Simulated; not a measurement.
# MoAl, a composed functional: a self-consistent calculation at fixed positions

Program: an electronic-structure code (development build), plane waves with its own PAW datasets. The system is an isolated atom, molecule or cluster in a periodic box.

## Input

Lengths are in Å, energies in eV and positions fractional. Keys for the starting density, mixing and convergence are left out.

```yaml
crystal:
  lattice:
    - [10.877438, 0.0, 0.0]
    - [0.0, 11.820976, 0.0]
    - [0.0, 0.0, 13.067603]
  atoms:
    - { symbol: Mo, position: [0.841075, 0.54666, 0.89841] }
    - { symbol: Al, position: [0.853792, 0.311832, 0.046893] }
kpoints:
  mp_grid: { grid: [1, 1, 1], shift: [0.0, 0.0, 0.0] }
magnetization:
  spin_polarized: false
scf:
  occupations: { method: fermi_dirac, width: 0.0446 }
  lower_state_search: "off"
hamiltonian:
  pseudopotentials: { kind: paw }
  xc: { exchange: { rpw86: 0.49, rpbe: 0.51 }, correlation: pbe }
basis:
  ecutwfc: 420
```

## Result

- Free energy: -5512.9098 eV per cell, -2756.4549 eV per atom (its zero depends on the PAW datasets)
- Energy extrapolated to zero smearing: -5512.7684 eV per cell
- Valence electrons: 17
- k-points at the start of the run: 1
- Spin: not polarised

Electrons near each atom are the smooth valence density's integral over a sphere (radii in Å: Mo 1.40, Al 1.40). The spheres may overlap, only waves up to 11 Å⁻¹ are summed, and the values aren't ionic charges.

| Atom | Electrons |
|---|---|
| Mo 1 | 12.08 |
| Al 2 | 1.52 |

Long-wave Fourier components of the smooth valence density, as its integral over the cell times exp(-iG·r), in electrons:

| h k l | d, Å | Re | Im |
|---|---|---|---|
| 0 0 1 | 13.068 | 13.4 | 7.29 |
| 0 1 0 | 11.821 | -13.8 | 1.47 |
| 1 0 0 | 10.877 | 8.75 | 13.2 |
| 0 1 1 | 8.766 | -13.6 | -6.22 |
| 0 1 -1 | 8.766 | -8.00 | 8.02 |
| 1 0 1 | 8.360 | 1.06 | 14.1 |
| 1 0 -1 | 8.360 | 12.8 | 6.71 |
| 1 1 0 | 8.004 | -8.50 | -10.2 |
| 1 -1 0 | 8.004 | -5.71 | -11.6 |
| 1 1 1 | 6.826 | -2.26 | -14.0 |
| 1 1 -1 | 6.826 | -10.7 | -2.27 |
| 1 -1 1 | 6.826 | 2.51 | -10.4 |
| 1 -1 -1 | 6.826 | -11.8 | -7.49 |
| 0 0 2 | 6.534 | 5.21 | 10.4 |

A later search on this cell and these settings reached a state 12 meV per atom lower, so the state above isn't the ground state.
